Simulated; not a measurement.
# Ge, a composed functional: a self-consistent calculation at fixed positions

Program: an electronic-structure code (development build), plane waves with its own PAW datasets. The system is an isolated atom, molecule or cluster in a periodic box.

## Input

Lengths are in Å, energies in eV and positions fractional. Keys for the starting density, mixing and convergence are left out.

```yaml
crystal:
  lattice:
    - [8.788035, 0.0, 0.0]
    - [0.0, 10.158205, 0.0]
    - [0.0, 0.0, 9.962997]
  atoms:
    - { symbol: Ge, position: [0.264615, 0.860291, 0.030333] }
kpoints:
  mp_grid: { grid: [1, 1, 1], shift: [0.0, 0.0, 0.0] }
magnetization:
  spin_polarized: false
scf:
  occupations: { method: gaussian, width: 0.0929 }
  lower_state_search: "off"
hamiltonian:
  pseudopotentials: { kind: paw }
  xc: { exchange: r2scan, correlation: pbesol }
basis:
  ecutwfc: 500
```

## Result

- Free energy: -4303.0418 eV per cell, -4303.0418 eV per atom (its zero depends on the PAW datasets)
- Energy extrapolated to zero smearing: -4302.9702 eV per cell
- Valence electrons: 14
- k-points at the start of the run: 1
- Spin: not polarised

Electrons near each atom are the smooth valence density's integral over a sphere (radii in Å: Ge 1.40). The spheres may overlap, only waves up to 11 Å⁻¹ are summed, and the values aren't ionic charges.

| Atom | Electrons |
|---|---|
| Ge 1 | 12.32 |

Long-wave Fourier components of the smooth valence density, as its integral over the cell times exp(-iG·r), in electrons:

| h k l | d, Å | Re | Im |
|---|---|---|---|
| 0 1 0 | 10.158 | 8.55 | 10.3 |
| 0 0 1 | 9.963 | 13.1 | -2.53 |
| 1 0 0 | 8.788 | -1.21 | -13.1 |
| 0 1 1 | 7.113 | 9.91 | 8.13 |
| 0 1 -1 | 7.113 | 6.17 | 11.2 |
| 1 1 0 | 6.646 | 8.95 | -8.95 |
| 1 -1 0 | 6.646 | -10.4 | -7.16 |
| 1 0 1 | 6.590 | -3.52 | -12.1 |
| 1 0 -1 | 6.590 | 1.25 | -12.6 |
| 1 1 1 | 5.529 | 6.82 | -10.1 |
| 1 1 -1 | 5.529 | 10.1 | -6.81 |
| 1 -1 1 | 5.529 | -11.2 | -4.86 |
| 1 -1 -1 | 5.529 | -8.55 | -8.66 |
| 0 2 0 | 5.079 | -2.19 | 11.7 |

This state isn't known to be the ground state.
